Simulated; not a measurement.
# Cu2Sr2Se2, a composed functional: a self-consistent calculation at fixed positions

Program: an electronic-structure code (development build), plane waves with its own PAW datasets. The cell is a known structure type with other elements put in, at an estimated volume. It was generated, and needn't be a real material.

## Input

Lengths are in Å, energies in eV and positions fractional. Keys for the starting density, mixing and convergence are left out.

```yaml
crystal:
  lattice:
    - [4.447692, 0.0, 0.0]
    - [0.0, 4.40977, 0.0]
    - [0.0, 0.0, 6.836769]
  atoms:
    - { symbol: Cu, position: [0.25, 0.75, 0.105] }
    - { symbol: Cu, position: [0.75, 0.25, 0.895] }
    - { symbol: Sr, position: [0.25, 0.25, 0.449] }
    - { symbol: Sr, position: [0.75, 0.75, 0.551] }
    - { symbol: Se, position: [0.25, 0.25, 0.873] }
    - { symbol: Se, position: [0.75, 0.75, 0.127] }
kpoints:
  mp_grid: { grid: [2, 2, 2], shift: [0, 0, 0] }
magnetization:
  spin_polarized: false
scf:
  occupations: { method: fermi_dirac }
hamiltonian:
  pseudopotentials: { kind: paw }
  xc:
    exchange: hjs_pbesol
    correlation: pbesol
    exx: { coeff: 0.285, omega: 0.198 }
total_charge: -2
basis:
  ecutwfc: 420
```

## Result

The hybrid ran on the mesh above. Its free energy and density were then corrected to a 4×4×3 mesh, by adding the change that a PBEsol run showed between the two meshes.

- Free energy: -31081.0595 eV per cell, -5180.1766 eV per atom (its zero depends on the PAW datasets)
- Valence electrons: 92
- k-points at the start of the run: 8
- Spin: not polarised

Electrons near each atom are the smooth valence density's integral over a sphere (radii in Å: Cu 1.40, Sr 1.40, Se 1.40). The spheres may overlap, only waves up to 11 Å⁻¹ are summed, and the values aren't ionic charges.

| Atom | Electrons |
|---|---|
| Cu 1 | 18.95 |
| Cu 2 | 18.95 |
| Sr 3 | 8.33 |
| Sr 4 | 8.33 |
| Se 5 | 15.48 |
| Se 6 | 15.48 |

Long-wave Fourier components of the smooth valence density, as its integral over the cell times exp(-iG·r), in electrons:

| h k l | d, Å | Re | Im |
|---|---|---|---|
| 0 0 1 | 6.837 | 33.0 | 0.00 |
| 1 0 1 | 3.728 | -5.43 | 0.00 |
| 1 0 -1 | 3.728 | 5.43 | 0.00 |
| 0 1 1 | 3.706 | 33.6 | 0.00 |
| 0 1 -1 | 3.706 | -33.6 | 0.00 |
| 0 0 2 | 3.418 | 15.7 | 0.00 |
| 1 1 0 | 3.131 | -1.99 | 0.00 |
| 1 -1 0 | 3.131 | 1.99 | 0.00 |
| 1 1 1 | 2.847 | 15.8 | 0.00 |
| 1 1 -1 | 2.847 | 15.8 | 0.00 |
| 1 -1 1 | 2.847 | -15.8 | 0.00 |
| 1 -1 -1 | 2.847 | -15.8 | 0.00 |
| 1 0 2 | 2.710 | -1.77 | 0.00 |
| 1 0 -2 | 2.710 | 1.77 | 0.00 |

This state isn't known to be the ground state.
